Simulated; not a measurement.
# CoSe4SnAu2, r2SCAN: a self-consistent calculation at fixed positions

Program: an electronic-structure code (development build), plane waves with its own PAW datasets. The cell is a known structure type with other elements put in, at an estimated volume. It was generated, and needn't be a real material.

## Input

Lengths are in Å, energies in eV and positions fractional. Keys for the starting density, mixing and convergence are left out.

```yaml
crystal:
  lattice:
    - [0.0, 5.862456, 0.0]
    - [5.862456, 0.0, 0.0]
    - [2.931228, 2.931228, -5.851802]
  atoms:
    - { symbol: Co, position: [0.0, 0.0, 0.0] }
    - { symbol: Se, position: [0.3702, 0.3702, 0.7384] }
    - { symbol: Se, position: [0.6298, 0.1086, 0.2616] }
    - { symbol: Se, position: [0.8914, 0.8914, 0.7384] }
    - { symbol: Se, position: [0.1086, 0.6298, 0.2616] }
    - { symbol: Sn, position: [0.5, 0.5, 0.0] }
    - { symbol: Au, position: [0.75, 0.25, 0.5] }
    - { symbol: Au, position: [0.25, 0.75, 0.5] }
kpoints:
  mp_grid: { grid: [4, 4, 3], shift: [0.0, 0.0, 0.0] }
magnetization:
  spin_polarized: false
scf:
  occupations: { method: fermi_dirac }
  lower_state_search: "off"
hamiltonian:
  pseudopotentials: { kind: paw }
  xc: r2scan
basis:
  ecutwfc: 500
```

## Result

- Free energy: -59409.2370 eV per cell, -7426.1546 eV per atom (its zero depends on the PAW datasets)
- Energy extrapolated to zero smearing: -59409.1133 eV per cell
- Valence electrons: 133
- k-points at the start of the run: 17
- Spin: not polarised

Electrons near each atom are the smooth valence density's integral over a sphere (radii in Å: Co 1.39, Se 1.40, Sn 1.40, Au 1.40). The spheres may overlap, only waves up to 11 Å⁻¹ are summed, and the values aren't ionic charges.

| Atom | Electrons |
|---|---|
| Co 1 | 16.34 |
| Se 2 | 15.15 |
| Se 3 | 15.15 |
| Se 4 | 15.15 |
| Se 5 | 15.15 |
| Sn 6 | 12.21 |
| Au 7 | 18.03 |
| Au 8 | 18.03 |

Long-wave Fourier components of the smooth valence density, as its integral over the cell times exp(-iG·r), in electrons:

| h k l | d, Å | Re | Im |
|---|---|---|---|
| 0 0 1 | 5.852 | -10.0 | 0.00 |
| 0 1 0 | 5.242 | 6.48 | 0.00 |
| 0 1 1 | 5.242 | 6.48 | 0.00 |
| 1 0 0 | 5.242 | 6.48 | 0.00 |
| 1 0 1 | 5.242 | 6.48 | 0.00 |
| 1 1 1 | 4.145 | -4.58 | 0.00 |
| 1 -1 0 | 4.145 | -4.58 | 0.00 |
| 1 1 0 | 3.383 | 47.9 | 46.3 |
| 1 1 2 | 3.383 | 47.9 | -46.3 |
| 1 -1 1 | 3.383 | 47.9 | 46.3 |
| 1 -1 -1 | 3.383 | 47.9 | -46.3 |
| 0 1 2 | 3.248 | 2.11 | 0.00 |
| 0 1 -1 | 3.248 | 2.11 | 0.00 |
| 1 0 2 | 3.248 | 2.11 | 0.00 |

This state isn't known to be the ground state.
